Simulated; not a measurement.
# BaB2O5Cu, a composed functional: a self-consistent calculation at fixed positions

Program: an electronic-structure code (development build), plane waves with its own PAW datasets. The cell is strained, with displaced atoms. It was generated, and needn't be a real material.

## Input

Lengths are in Å, energies in eV and positions fractional. Keys for the starting density, mixing and convergence are left out.

```yaml
crystal:
  lattice:
    - [3.341153, 4.680092, 0.004484]
    - [3.319617, -4.664853, 0.116126]
    - [0.362812, 0.049093, -3.939991]
  atoms:
    - { symbol: Ba, position: [0.99126, 0.995067, 0.994612] }
    - { symbol: B, position: [0.490044, 0.874678, 0.600183] }
    - { symbol: B, position: [0.141385, 0.520049, 0.394415] }
    - { symbol: O, position: [0.244832, 0.768617, 0.50239] }
    - { symbol: O, position: [0.543148, 0.077503, 0.757592] }
    - { symbol: O, position: [0.909717, 0.463389, 0.262486] }
    - { symbol: O, position: [0.658587, 0.755708, 0.53389] }
    - { symbol: O, position: [0.232523, 0.330867, 0.460888] }
    - { symbol: Cu, position: [0.590757, 0.405855, 0.497278] }
kpoints:
  mp_grid: { grid: [4, 4, 5], shift: [0.0, 0.0, 0.0] }
magnetization:
  spin_polarized: false
scf:
  occupations: { method: methfessel_paxton, width: 0.0479 }
  lower_state_search: "off"
hamiltonian:
  pseudopotentials: { kind: paw }
  xc: { exchange: rpbe, correlation: lyp }
basis:
  ecutwfc: 420
```

## Result

- Free energy: -15756.2949 eV per cell, -1750.6994 eV per atom (its zero depends on the PAW datasets)
- Energy extrapolated to zero smearing: -15756.2944 eV per cell
- Valence electrons: 65
- k-points at the start of the run: 42
- Spin: not polarised

Electrons near each atom are the smooth valence density's integral over a sphere (radii in Å: Ba 1.40, B 1.15, O 0.95, Cu 1.40). The spheres may overlap, only waves up to 11 Å⁻¹ are summed, and the values aren't ionic charges.

| Atom | Electrons |
|---|---|
| Ba 1 | 7.35 |
| B 2 | 5.63 |
| B 3 | 4.99 |
| O 4 | 5.99 |
| O 5 | 5.93 |
| O 6 | 5.83 |
| O 7 | 5.89 |
| O 8 | 5.86 |
| Cu 9 | 18.85 |

Long-wave Fourier components of the smooth valence density, as the integral over the cell of the density times exp(-iG·r), in electrons:

| h k l | d, Å | Re | Im |
|---|---|---|---|
| 1 0 0 | 5.421 | -11.4 | 6.01 |
| 0 1 0 | 5.408 | -10.4 | -5.30 |
| 1 -1 0 | 4.671 | 2.93 | -10.1 |
| 0 0 1 | 3.945 | -28.9 | -0.20 |
| 1 1 0 | 3.322 | 6.82 | -0.36 |
| 1 0 1 | 3.309 | 17.3 | -12.0 |
| 0 1 1 | 3.259 | 17.2 | 13.3 |
| 0 1 -1 | 3.120 | 19.7 | -8.69 |
| 1 0 -1 | 3.083 | 18.7 | 8.19 |
| 1 -1 1 | 3.051 | -4.18 | 7.34 |
| 1 -1 -1 | 2.979 | -3.01 | 8.01 |
| 2 -1 0 | 2.823 | 5.89 | 13.5 |
| 1 -2 0 | 2.817 | 4.85 | 14.4 |
| 2 0 0 | 2.711 | 4.67 | -16.5 |

This state isn't known to be the ground state.
